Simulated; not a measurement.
# Sr8H8Br8, PBE: a self-consistent calculation at fixed positions

Program: an electronic-structure code (development build), plane waves with its own PAW datasets. The cell is disordered. It was generated, and needn't be a real material.

## Input

Lengths are in Å, energies in eV and positions fractional. Keys for the starting density, mixing and convergence are left out.

```yaml
crystal:
  lattice:
    - [7.972733, 0.614227, 0.21693]
    - [0.181408, 8.264893, -0.074184]
    - [0.598851, 0.018245, 8.426128]
  atoms:
    - { symbol: Sr, position: [0.89422, 0.362816, 0.687553] }
    - { symbol: Sr, position: [0.605128, 0.120348, 0.922341] }
    - { symbol: Sr, position: [0.374679, 0.112262, 0.317417] }
    - { symbol: Sr, position: [0.351605, 0.379367, 0.666761] }
    - { symbol: Sr, position: [0.799007, 0.299782, 0.253363] }
    - { symbol: Sr, position: [0.355422, 0.489472, 0.090003] }
    - { symbol: Sr, position: [0.141903, 0.12451, 0.964159] }
    - { symbol: Sr, position: [0.595522, 0.708848, 0.354085] }
    - { symbol: H, position: [0.252182, 0.844947, 0.523523] }
    - { symbol: H, position: [0.360772, 0.008503, 0.607432] }
    - { symbol: H, position: [0.859094, 0.595183, 0.486371] }
    - { symbol: H, position: [0.943768, 0.047024, 0.756238] }
    - { symbol: H, position: [0.983268, 0.794136, 0.722548] }
    - { symbol: H, position: [0.86172, 0.909639, 0.841414] }
    - { symbol: H, position: [0.084748, 0.187984, 0.474762] }
    - { symbol: H, position: [0.099644, 0.342837, 0.371887] }
    - { symbol: Br, position: [0.769723, 0.89415, 0.617648] }
    - { symbol: Br, position: [0.708381, 0.748826, 0.988518] }
    - { symbol: Br, position: [0.055868, 0.62118, 0.89016] }
    - { symbol: Br, position: [0.597201, 0.646817, 0.722335] }
    - { symbol: Br, position: [0.289209, 0.808138, 0.763718] }
    - { symbol: Br, position: [0.100296, 0.651835, 0.528225] }
    - { symbol: Br, position: [0.98676, 0.622237, 0.240257] }
    - { symbol: Br, position: [0.932461, 0.936699, 0.329693] }
kpoints:
  mp_grid: { grid: [3, 3, 2], shift: [0.5, 0.0, 0.0] }
magnetization:
  spin_polarized: false
scf:
  occupations: { method: fermi_dirac }
  lower_state_search: "off"
hamiltonian:
  pseudopotentials: { kind: paw }
  xc: pbe
basis:
  ecutwfc: 420
```

## Result

- Free energy: -50742.2433 eV per cell, -2114.2601 eV per atom (its zero depends on the PAW datasets)
- Energy extrapolated to zero smearing: -50742.0388 eV per cell
- Valence electrons: 144
- k-points at the start of the run: 10
- Spin: not polarised

Electrons near each atom are the smooth valence density's integral over a sphere (radii in Å: Sr 1.40, H 0.66, Br 1.40). The spheres may overlap, only waves up to 11 Å⁻¹ are summed, and the values aren't ionic charges.

| Atom | Electrons |
|---|---|
| Sr 1 | 8.03 |
| Sr 2 | 8.05 |
| Sr 3 | 8.04 |
| Sr 4 | 8.03 |
| Sr 5 | 8.02 |
| Sr 6 | 8.02 |
| Sr 7 | 8.02 |
| Sr 8 | 8.02 |
| H 9 | 0.51 |
| H 10 | 0.52 |
| H 11 | 0.57 |
| H 12 | 0.55 |
| H 13 | 0.49 |
| H 14 | 0.53 |
| H 15 | 0.55 |
| H 16 | 0.53 |
| Br 17 | 6.17 |
| Br 18 | 6.14 |
| Br 19 | 6.14 |
| Br 20 | 6.22 |
| Br 21 | 6.18 |
| Br 22 | 6.15 |
| Br 23 | 6.19 |
| Br 24 | 6.12 |

Long-wave Fourier components of the smooth valence density, as the integral over the cell of the density times exp(-iG·r), in electrons:

| h k l | d, Å | Re | Im |
|---|---|---|---|
| 0 0 1 | 8.406 | 0.02 | 6.35 |
| 0 1 0 | 8.226 | -7.44 | 6.99 |
| 1 0 0 | 7.921 | 3.64 | 3.27 |
| 1 0 1 | 6.072 | 0.71 | -3.53 |
| 1 1 0 | 6.012 | -10.1 | 5.79 |
| 0 1 -1 | 5.924 | 6.12 | -5.16 |
| 0 1 1 | 5.836 | -2.06 | -9.21 |
| 1 0 -1 | 5.500 | -7.73 | -2.69 |
| 1 -1 0 | 5.442 | 4.74 | 1.72 |
| 1 1 1 | 5.046 | -0.10 | 5.73 |
| 1 1 -1 | 4.748 | 2.78 | 1.66 |
| 1 -1 1 | 4.740 | -4.96 | -1.49 |
| 1 -1 -1 | 4.414 | 6.95 | 3.60 |
| 0 0 2 | 4.203 | -12.6 | 5.65 |

This state isn't known to be the ground state.
